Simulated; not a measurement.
# Si2Y2Ir2, r2SCAN with spin-orbit coupling: a self-consistent calculation at fixed positions

Program: an electronic-structure code (development build), plane waves with its own PAW datasets. The cell is a known structure type with other elements put in, then strained and with its atoms displaced. It was generated, and needn't be a real material.

## Input

Lengths are in Å, energies in eV and positions fractional. Keys for the starting density, mixing and convergence are left out.

```yaml
crystal:
  lattice:
    - [4.132139, 0.111552, -0.124116]
    - [-1.969462, 3.465297, 0.083779]
    - [-0.218419, 0.044137, 7.514148]
  atoms:
    - { symbol: Si, position: [0.314967, 0.664112, 0.777348] }
    - { symbol: Si, position: [0.655035, 0.350714, 0.283706] }
    - { symbol: "Y", position: [0.983815, 0.979535, 0.034347] }
    - { symbol: "Y", position: [0.987834, 0.980559, 0.475118] }
    - { symbol: Ir, position: [0.346559, 0.655099, 0.23745] }
    - { symbol: Ir, position: [0.635609, 0.338214, 0.729304] }
kpoints:
  mp_grid: { grid: [5, 5, 3], shift: [0.0, 0.5, 0.5] }
magnetization:
  noncollinear: true
  spin_orbit: true
scf:
  occupations: { method: fermi_dirac }
hamiltonian:
  pseudopotentials: { kind: paw_fr }
  xc: r2scan
basis:
  ecutwfc: 500
```

## Result

- Free energy: -32840.4536 eV per cell, -5473.4089 eV per atom (its zero depends on the PAW datasets)
- Energy extrapolated to zero smearing: -32840.3941 eV per cell
- Valence electrons: 64
- k-points at the start of the run: 38
- Spin: spinor wavefunctions, with every site's spin moment under 0.01 μB

Electrons near each atom are the smooth valence density's integral over a sphere (radii in Å: Si 1.40, Y 1.40, Ir 1.40). The spheres may overlap, only waves up to 11 Å⁻¹ are summed, and the values aren't ionic charges.

| Atom | Electrons |
|---|---|
| Si 1 | 3.75 |
| Si 2 | 4.19 |
| Y 3 | 9.01 |
| Y 4 | 9.06 |
| Ir 5 | 16.51 |
| Ir 6 | 16.19 |

Long-wave Fourier components of the smooth valence density, as its integral over the cell times exp(-iG·r), in electrons:

| h k l | d, Å | Re | Im |
|---|---|---|---|
| 0 0 1 | 7.504 | -1.03 | -3.61 |
| 0 0 2 | 3.752 | -14.6 | -4.35 |
| 1 0 0 | 3.645 | -3.39 | 0.22 |
| 0 1 0 | 3.517 | -1.96 | 1.36 |
| 1 -1 0 | 3.474 | 3.52 | -0.95 |
| 1 0 -1 | 3.338 | 15.0 | 0.74 |
| 1 -1 -1 | 3.224 | -17.8 | 4.42 |
| 1 0 1 | 3.222 | -13.9 | -4.83 |
| 0 1 1 | 3.202 | 16.2 | 0.76 |
| 0 1 -1 | 3.167 | -15.6 | 3.81 |
| 1 -1 1 | 3.086 | 17.3 | 0.91 |
| 1 0 -2 | 2.675 | 19.1 | 0.06 |
| 1 -1 -2 | 2.625 | 15.0 | -0.63 |
| 0 1 2 | 2.585 | 17.0 | 2.09 |

This state isn't known to be the ground state.
